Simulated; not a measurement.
# Cr2S2, PBE: a self-consistent calculation at fixed positions

Program: an electronic-structure code (development build), plane waves with its own PAW datasets. The cell is a known structure type with other elements put in, at an estimated volume, with no exact symmetry. It was generated, and needn't be a real material.

## Input

Lengths are in Å, energies in eV and positions fractional. Keys for the starting density, mixing and convergence are left out.

```yaml
crystal:
  lattice:
    - [3.268176, -0.046597, 0.170177]
    - [-1.674442, 2.990239, -0.033496]
    - [0.283991, 0.099416, 5.875595]
  atoms:
    - { symbol: Cr, position: [0.931101, 0.97298, 0.984782], spin: 2.86, spin_axis: [0.0, 0.0, 1.0] }
    - { symbol: Cr, position: [0.990058, 0.970758, 0.500972], spin: 2.86, spin_axis: [0.73486, 0.0, 0.67822] }
    - { symbol: S, position: [0.293073, 0.594027, 0.257596] }
    - { symbol: S, position: [0.688701, 0.332432, 0.737938] }
kpoints:
  mp_grid: { grid: [6, 6, 3], shift: [0.0, 0.5, 0.5] }
magnetization:
  noncollinear: true
  spin_orbit: false
scf:
  occupations: { method: cold, width: 0.0671 }
hamiltonian:
  pseudopotentials: { kind: paw }
  xc: pbe
basis:
  ecutwfc: 420
```

## Result

The moments were held by a constraint that the input above leaves out: spin_locking {"lock_directions": true}.

- Free energy: -8561.0448 eV per cell, -2140.2612 eV per atom (its zero depends on the PAW datasets)
- Energy extrapolated to zero smearing: -8561.0445 eV per cell
- Valence electrons: 40
- k-points at the start of the run: 54
- Spin: spinor wavefunctions
- Total spin moment of the cell: about (2.0, 0.0, 4.9) μB

Electrons near each atom are the smooth valence density's integral over a sphere (radii in Å: Cr 1.40, S 1.32). The spheres may overlap, only waves up to 11 Å⁻¹ are summed, and the values aren't ionic charges. The spin moments are the program's own, under a smooth weight round each atom that overlaps its neighbours', so an atom can show some of a neighbour's spin and they needn't add up to the total.

| Atom | Electrons | Spin moment (x, y, z), μB |
|---|---|---|
| Cr 1 | 13.49 | 0.01, 0.00, 2.59 |
| Cr 2 | 13.68 | 1.75, 0.00, 1.63 |
| S 3 | 5.63 | 0.05, 0.00, 0.11 |
| S 4 | 5.69 | 0.05, 0.00, 0.11 |

Long-wave Fourier components of the smooth valence density, as the integral over the cell of the density times exp(-iG·r), in electrons:

| h k l | d, Å | Re | Im |
|---|---|---|---|
| 0 0 1 | 5.850 | -0.66 | 1.24 |
| 0 1 0 | 2.965 | 15.0 | 2.48 |
| 0 0 2 | 2.925 | 13.3 | 1.52 |
| 1 -1 0 | 2.891 | 15.7 | 1.71 |
| 1 0 0 | 2.817 | 15.7 | 4.28 |
| 0 1 1 | 2.684 | 3.00 | 1.57 |
| 1 -1 1 | 2.669 | 3.26 | 3.57 |
| 1 0 1 | 2.649 | -4.98 | 3.64 |
| 0 1 -1 | 2.606 | -2.53 | -1.58 |
| 1 -1 -1 | 2.521 | -3.09 | 2.93 |
| 1 0 -1 | 2.441 | 2.77 | 2.25 |
| 1 0 2 | 2.144 | 13.9 | 4.65 |
| 1 -1 2 | 2.134 | 14.2 | 2.07 |
| 0 1 2 | 2.121 | 14.8 | 4.02 |
